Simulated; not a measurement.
# Os, r2SCAN: a self-consistent calculation at fixed positions

Program: an electronic-structure code (development build), plane waves with its own PAW datasets. The cell is a known structure type with other elements put in, at an estimated volume. It was generated, and needn't be a real material.

## Input

Lengths are in Å, energies in eV and positions fractional. Keys for the starting density, mixing and convergence are left out.

```yaml
crystal:
  lattice:
    - [-1.566547, 1.566547, 1.566547]
    - [1.566547, -1.566547, 1.566547]
    - [1.566547, 1.566547, -1.566547]
  atoms:
    - { symbol: Os, position: [0.0, 0.0, 0.0] }
kpoints:
  mp_grid: { grid: [8, 8, 8], shift: [0.0, 0.0, 0.0] }
magnetization:
  spin_polarized: false
scf:
  occupations: { method: fermi_dirac, width: 0.0295 }
  lower_state_search: "off"
hamiltonian:
  pseudopotentials: { kind: paw }
  xc: r2scan
basis:
  ecutwfc: 500
```

## Result

- Free energy: -11396.6479 eV per cell, -11396.6479 eV per atom (its zero depends on the PAW datasets)
- Energy extrapolated to zero smearing: -11396.6457 eV per cell
- Valence electrons: 16
- k-points at the start of the run: 29
- Spin: not polarised

Electrons near each atom are the smooth valence density's integral over a sphere (radii in Å: Os 1.40). The spheres may overlap, only waves up to 11 Å⁻¹ are summed, and the values aren't ionic charges.

| Atom | Electrons |
|---|---|
| Os 1 | 14.89 |

Long-wave Fourier components of the smooth valence density, as its integral over the cell times exp(-iG·r), in electrons:

| h k l | d, Å | Re | Im |
|---|---|---|---|
| 0 0 1 | 2.215 | 6.06 | 0.00 |
| 0 1 0 | 2.215 | 6.06 | 0.00 |
| 0 1 -1 | 2.215 | 6.06 | 0.00 |
| 1 0 0 | 2.215 | 6.06 | 0.00 |
| 1 0 -1 | 2.215 | 6.06 | 0.00 |
| 1 -1 0 | 2.215 | 6.06 | 0.00 |
| 1 1 -1 | 1.567 | 2.90 | 0.00 |
| 1 -1 1 | 1.567 | 2.90 | 0.00 |
| 1 -1 -1 | 1.567 | 2.90 | 0.00 |
| 0 1 1 | 1.279 | 1.49 | 0.00 |
| 0 1 -2 | 1.279 | 1.49 | 0.00 |
| 0 2 -1 | 1.279 | 1.49 | 0.00 |
| 1 0 1 | 1.279 | 1.49 | 0.00 |
| 1 0 -2 | 1.279 | 1.49 | 0.00 |

This state isn't known to be the ground state.
